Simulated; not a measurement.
# Ti4Si2O8, PBE +U: a self-consistent calculation at fixed positions

Program: an electronic-structure code (development build), plane waves with its own PAW datasets. The cell is a known structure type with other elements put in, at an estimated volume. It was generated, and needn't be a real material.

## Input

Lengths are in Å, energies in eV and positions fractional. Keys for the starting density, mixing and convergence are left out.

```yaml
crystal:
  lattice:
    - [0.0, 4.10639805, 4.10639805]
    - [4.10639805, 0.0, 4.10639805]
    - [4.10639805, 4.10639805, 0.0]
  atoms:
    - { symbol: Ti, position: [0.5, 0.5, 0.5], spin: 1.0 }
    - { symbol: Ti, position: [0.0, 0.5, 0.5], spin: -1.0 }
    - { symbol: Ti, position: [0.5, 0.5, 0.0], spin: 1.0 }
    - { symbol: Ti, position: [0.5, 0.0, 0.5], spin: -1.0 }
    - { symbol: Si, position: [0.125, 0.125, 0.125] }
    - { symbol: Si, position: [0.875, 0.875, 0.875] }
    - { symbol: O, position: [0.2434, 0.2434, 0.2434] }
    - { symbol: O, position: [0.2302, 0.7566, 0.7566] }
    - { symbol: O, position: [0.2434, 0.2434, 0.7698] }
    - { symbol: O, position: [0.7566, 0.2302, 0.7566] }
    - { symbol: O, position: [0.7698, 0.2434, 0.2434] }
    - { symbol: O, position: [0.7566, 0.7566, 0.7566] }
    - { symbol: O, position: [0.2434, 0.7698, 0.2434] }
    - { symbol: O, position: [0.7566, 0.7566, 0.2302] }
kpoints:
  mp_grid: { grid: [4, 4, 4], shift: [0.0, 0.0, 0.0] }
magnetization:
  spin_polarized: true
scf:
  occupations: { method: fermi_dirac, width: 0.0504 }
hamiltonian:
  pseudopotentials: { kind: paw }
  xc: pbe
  hubbard:
    projectors: all-electron-ortho-atomic
    sites: [{ species: Ti, l: d, u_eff: 5.63 }]
basis:
  ecutwfc: 420
```

## Result

- Free energy: -15811.2605 eV per cell, -1129.3758 eV per atom (its zero depends on the PAW datasets)
- Energy extrapolated to zero smearing: -15811.2605 eV per cell
- Valence electrons: 104
- k-points at the start of the run: 36 (the crystal's symmetry wasn't imposed)
- Spin: collinear
- Total spin moment of the cell: about 0.0 μB

Electrons near each atom are the smooth valence density's integral over a sphere (radii in Å: Ti 1.40, Si 1.40, O 0.95). The spheres may overlap, only waves up to 11 Å⁻¹ are summed, and the values aren't ionic charges. The spin moments are the program's own, from other spheres that don't overlap.

| Atom | Electrons | Spin moment, μB |
|---|---|---|
| Ti 1 | 11.46 | 1.29 |
| Ti 2 | 11.46 | -1.29 |
| Ti 3 | 11.47 | 1.31 |
| Ti 4 | 11.47 | -1.31 |
| Si 5 | 6.34 | 0.00 |
| Si 6 | 6.34 | 0.00 |
| O 7 | 5.91 | 0.01 |
| O 8 | 5.91 | -0.01 |
| O 9 | 5.91 | 0.00 |
| O 10 | 5.91 | 0.00 |
| O 11 | 5.91 | -0.01 |
| O 12 | 5.91 | 0.01 |
| O 13 | 5.91 | 0.00 |
| O 14 | 5.91 | 0.00 |

Long-wave Fourier components of the smooth valence density, as its integral over the cell times exp(-iG·r), in electrons:

| h k l | d, Å | Re | Im |
|---|---|---|---|
| 0 0 1 | 4.742 | -13.3 | 0.00 |
| 0 1 0 | 4.742 | -13.3 | 0.00 |
| 1 0 0 | 4.742 | -13.3 | 0.00 |
| 1 1 1 | 4.742 | 13.3 | 0.00 |
| 0 1 1 | 4.106 | -0.06 | 0.00 |
| 0 1 -1 | 2.904 | 2.01 | 0.00 |
| 1 0 -1 | 2.904 | 1.92 | 0.00 |
| 1 1 2 | 2.904 | -1.99 | 0.00 |
| 1 -1 0 | 2.904 | 1.99 | 0.00 |
| 1 2 1 | 2.904 | -1.92 | 0.00 |
| 2 1 1 | 2.904 | -1.99 | 0.00 |
| 0 1 2 | 2.476 | -13.8 | 0.00 |
| 0 2 1 | 2.476 | -13.8 | 0.00 |
| 1 0 2 | 2.476 | -13.9 | 0.00 |

This state isn't known to be the ground state.
